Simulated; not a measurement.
# Ta2CuO2, HSE06: a self-consistent calculation at fixed positions

Program: an electronic-structure code (development build), plane waves with its own PAW datasets. The cell is a known structure type with other elements put in, then strained and with its atoms displaced. It was generated, and needn't be a real material.

## Input

Lengths are in Å, energies in eV and positions fractional. Keys for the starting density, mixing and convergence are left out.

```yaml
crystal:
  lattice:
    - [0.045626, 3.130059, 0.015104]
    - [4.031297, 0.058357, -0.038182]
    - [2.087434, 1.569429, -5.049837]
  atoms:
    - { symbol: Ta, position: [0.267226, 0.777717, 0.435756] }
    - { symbol: Ta, position: [0.709031, 0.213675, 0.577016] }
    - { symbol: Cu, position: [0.983532, 0.494515, 0.006505], spin: 1.0 }
    - { symbol: O, position: [0.355306, 0.374627, 0.279853] }
    - { symbol: O, position: [0.622797, 0.651769, 0.723466] }
kpoints:
  mp_grid: { grid: [4, 3, 2], shift: [0, 0, 0] }
magnetization:
  spin_polarized: true
scf:
  occupations: { method: fermi_dirac }
hamiltonian:
  pseudopotentials: { kind: paw }
  xc: hse06
basis:
  ecutwfc: 420
```

## Result

The hybrid ran on the mesh above. Its free energy and density were then corrected to a 6×5×4 mesh, by adding the change that a PBE run showed between the two meshes.

- Free energy: -27620.9331 eV per cell, -5524.1866 eV per atom (its zero depends on the PAW datasets)
- Valence electrons: 57
- k-points at the start of the run: 14
- Spin: collinear, with every site's spin moment under 0.01 μB

Electrons near each atom are the smooth valence density's integral over a sphere (radii in Å: Ta 1.40, Cu 1.40, O 0.95). The spheres may overlap, only waves up to 11 Å⁻¹ are summed, and the values aren't ionic charges.

| Atom | Electrons |
|---|---|
| Ta 1 | 11.75 |
| Ta 2 | 11.73 |
| Cu 3 | 18.64 |
| O 4 | 5.82 |
| O 5 | 5.84 |

Long-wave Fourier components of the smooth valence density, as its integral over the cell times exp(-iG·r), in electrons:

| h k l | d, Å | Re | Im |
|---|---|---|---|
| 0 0 1 | 5.037 | -2.76 | 0.04 |
| 0 1 1 | 3.767 | -18.2 | 0.63 |
| 0 1 0 | 3.716 | -18.9 | 0.04 |
| 1 0 0 | 2.997 | 6.52 | 0.94 |
| 1 0 1 | 2.980 | 6.02 | 0.50 |
| 0 1 2 | 2.605 | -13.8 | 0.30 |
| 0 1 -1 | 2.555 | -13.1 | -1.93 |
| 0 0 2 | 2.519 | 13.0 | -1.51 |
| 1 1 1 | 2.507 | -15.6 | -2.14 |
| 1 -1 0 | 2.437 | -15.3 | -0.19 |
| 1 0 -1 | 2.301 | 23.7 | 2.91 |
| 1 0 2 | 2.278 | 24.5 | 0.54 |
| 1 1 2 | 2.248 | -6.36 | -0.47 |
| 1 1 0 | 2.241 | -5.40 | -0.90 |

This state isn't known to be the ground state.
